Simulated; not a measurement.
# PbNCa3, PBE: a self-consistent calculation at fixed positions

Program: an electronic-structure code (development build), plane waves with its own PAW datasets. The cell is a known structure type with other elements put in, at an estimated volume. It was generated, and needn't be a real material.

## Input

Lengths are in Å, energies in eV and positions fractional. Keys for the starting density, mixing and convergence are left out.

```yaml
crystal:
  lattice:
    - [4.950823, 0.0, 0.0]
    - [0.0, 4.950823, 0.0]
    - [0.0, 0.0, 4.950823]
  atoms:
    - { symbol: Pb, position: [0.5, 0.5, 0.5] }
    - { symbol: "N", position: [0.0, 0.0, 0.0] }
    - { symbol: Ca, position: [0.0, 0.5, 0.5] }
    - { symbol: Ca, position: [0.5, 0.0, 0.5] }
    - { symbol: Ca, position: [0.5, 0.5, 0.0] }
kpoints:
  mp_grid: { grid: [4, 4, 4], shift: [0.0, 0.0, 0.0] }
magnetization:
  spin_polarized: false
scf:
  occupations: { method: fermi_dirac }
  lower_state_search: "off"
hamiltonian:
  pseudopotentials: { kind: paw }
  xc: pbe
basis:
  ecutwfc: 420
```

## Result

- Free energy: -17731.6075 eV per cell, -3546.3215 eV per atom (its zero depends on the PAW datasets)
- Energy extrapolated to zero smearing: -17731.5628 eV per cell
- Valence electrons: 49
- k-points at the start of the run: 10
- Spin: not polarised

Electrons near each atom are the smooth valence density's integral over a sphere (radii in Å: Pb 1.40, N 1.02, Ca 1.40). The spheres may overlap, only waves up to 11 Å⁻¹ are summed, and the values aren't ionic charges.

| Atom | Electrons |
|---|---|
| Pb 1 | 13.04 |
| N 2 | 4.25 |
| Ca 3 | 8.86 |
| Ca 4 | 8.86 |
| Ca 5 | 8.86 |

Long-wave Fourier components of the smooth valence density, as its integral over the cell times exp(-iG·r), in electrons:

| h k l | d, Å | Re | Im |
|---|---|---|---|
| 0 0 1 | 4.951 | -14.2 | 0.00 |
| 0 1 0 | 4.951 | -14.2 | 0.00 |
| 1 0 0 | 4.951 | -14.2 | 0.00 |
| 0 1 1 | 3.501 | 6.43 | 0.00 |
| 0 1 -1 | 3.501 | 6.43 | 0.00 |
| 1 0 1 | 3.501 | 6.43 | 0.00 |
| 1 0 -1 | 3.501 | 6.43 | 0.00 |
| 1 1 0 | 3.501 | 6.43 | 0.00 |
| 1 -1 0 | 3.501 | 6.43 | 0.00 |
| 1 1 1 | 2.858 | 12.3 | 0.00 |
| 1 1 -1 | 2.858 | 12.3 | 0.00 |
| 1 -1 1 | 2.858 | 12.3 | 0.00 |
| 1 -1 -1 | 2.858 | 12.3 | 0.00 |
| 0 0 2 | 2.475 | 22.6 | 0.00 |

This state isn't known to be the ground state.
